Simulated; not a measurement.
# B3C2Y2, r2SCAN: a self-consistent calculation at fixed positions

Program: an electronic-structure code (development build), plane waves with its own PAW datasets. The cell is strained, with displaced atoms. It was generated, and needn't be a real material.

## Input

Lengths are in Å, energies in eV and positions fractional. Keys for the starting density, mixing and convergence are left out.

```yaml
crystal:
  lattice:
    - [3.292155, 0.012253, 0.013699]
    - [1.621311, -6.698873, -0.050473]
    - [-0.014608, -0.030241, -3.569068]
  atoms:
    - { symbol: B, position: [0.983435, 0.023311, 0.016791] }
    - { symbol: C, position: [0.133237, 0.821681, 0.964171] }
    - { symbol: C, position: [0.90397, 0.228633, 0.964332] }
    - { symbol: B, position: [0.226882, 0.564505, 0.985544] }
    - { symbol: B, position: [0.775314, 0.427244, 0.015672] }
    - { symbol: "Y", position: [0.428832, 0.269262, 0.543054] }
    - { symbol: "Y", position: [0.628784, 0.724957, 0.594388] }
kpoints:
  mp_grid: { grid: [6, 3, 5], shift: [0.5, 0.0, 0.5] }
magnetization:
  spin_polarized: false
scf:
  occupations: { method: gaussian, width: 0.2344 }
  lower_state_search: "off"
hamiltonian:
  pseudopotentials: { kind: paw }
  xc: r2scan
basis:
  ecutwfc: 500
```

## Result

- Free energy: -8693.6432 eV per cell, -1241.9490 eV per atom (its zero depends on the PAW datasets)
- Energy extrapolated to zero smearing: -8693.6228 eV per cell
- Valence electrons: 39
- k-points at the start of the run: 45
- Spin: not polarised

Electrons near each atom are the smooth valence density's integral over a sphere (radii in Å: B 1.15, C 1.06, Y 1.40). The spheres may overlap, only waves up to 11 Å⁻¹ are summed, and the values aren't ionic charges.

| Atom | Electrons |
|---|---|
| B 1 | 3.99 |
| C 2 | 4.35 |
| C 3 | 4.73 |
| B 4 | 3.17 |
| B 5 | 3.83 |
| Y 6 | 9.31 |
| Y 7 | 9.37 |

Long-wave Fourier components of the smooth valence density, as its integral over the cell times exp(-iG·r), in electrons:

| h k l | d, Å | Re | Im |
|---|---|---|---|
| 0 1 0 | 6.704 | -2.74 | -0.84 |
| 0 0 1 | 3.569 | -0.49 | 6.45 |
| 0 2 0 | 3.352 | -12.1 | 0.69 |
| 1 0 0 | 3.203 | -3.13 | 1.38 |
| 1 1 0 | 3.192 | 1.49 | -0.44 |
| 0 1 1 | 3.172 | -0.08 | -0.35 |
| 0 1 -1 | 3.128 | 3.37 | 0.72 |
| 1 -1 0 | 2.660 | 4.33 | -1.01 |
| 1 2 0 | 2.641 | 7.07 | -1.12 |
| 0 2 1 | 2.464 | 6.66 | -3.12 |
| 0 2 -1 | 2.423 | 5.77 | 4.84 |
| 1 0 -1 | 2.398 | 10.3 | 1.07 |
| 1 1 -1 | 2.384 | 6.71 | -0.99 |
| 1 1 1 | 2.374 | 8.16 | -2.95 |

This state isn't known to be the ground state.
